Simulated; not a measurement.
# Li2Te, PBE: a self-consistent calculation at fixed positions

Program: an electronic-structure code (development build), plane waves with its own PAW datasets. The cell is strained, with displaced atoms. It was generated, and needn't be a real material.

## Input

Lengths are in Å, energies in eV and positions fractional. Keys for the starting density, mixing and convergence are left out.

```yaml
crystal:
  lattice:
    - [0.006407, 3.197632, 3.164694]
    - [3.187999, -0.008566, 3.179667]
    - [3.193926, 3.218531, -0.014493]
  atoms:
    - { symbol: Li, position: [0.189517, 0.266909, 0.353085] }
    - { symbol: Li, position: [0.724261, 0.796852, 0.78127] }
    - { symbol: Te, position: [0.905492, 0.013497, 0.01022] }
kpoints:
  mp_grid: { grid: [5, 5, 5], shift: [0.5, 0.0, 0.5] }
magnetization:
  spin_polarized: false
scf:
  occupations: { method: fermi_dirac }
  lower_state_search: "off"
hamiltonian:
  pseudopotentials: { kind: paw }
  xc: pbe
basis:
  ecutwfc: 420
```

## Result

- Free energy: -7391.9248 eV per cell, -2463.9749 eV per atom (its zero depends on the PAW datasets)
- Energy extrapolated to zero smearing: -7391.9248 eV per cell
- Valence electrons: 22
- k-points at the start of the run: 63
- Spin: not polarised

Electrons near each atom are the smooth valence density's integral over a sphere (radii in Å: Li 1.40, Te 1.40). The spheres may overlap, only waves up to 11 Å⁻¹ are summed, and the values aren't ionic charges.

| Atom | Electrons |
|---|---|
| Li 1 | 2.80 |
| Li 2 | 2.87 |
| Te 3 | 14.31 |

Long-wave Fourier components of the smooth valence density, as the integral over the cell of the density times exp(-iG·r), in electrons:

| h k l | d, Å | Re | Im |
|---|---|---|---|
| 0 0 1 | 3.703 | 10.3 | -0.31 |
| 0 1 0 | 3.694 | 11.5 | -1.02 |
| 1 1 1 | 3.681 | 10.1 | 4.79 |
| 1 0 0 | 3.671 | 9.60 | 6.33 |
| 1 0 1 | 3.212 | 4.90 | 5.67 |
| 0 1 1 | 3.188 | 6.80 | 0.74 |
| 1 1 0 | 3.179 | 4.96 | 4.59 |
| 0 1 -1 | 2.270 | 9.91 | 0.51 |
| 1 1 2 | 2.267 | 8.61 | 0.41 |
| 1 -1 0 | 2.258 | 8.26 | 5.81 |
| 1 2 1 | 2.251 | 9.14 | 0.76 |
| 1 0 -1 | 2.251 | 7.76 | 6.10 |
| 2 1 1 | 2.249 | 6.65 | 5.67 |
| 1 0 2 | 1.941 | 5.87 | 2.04 |

This state isn't known to be the ground state.
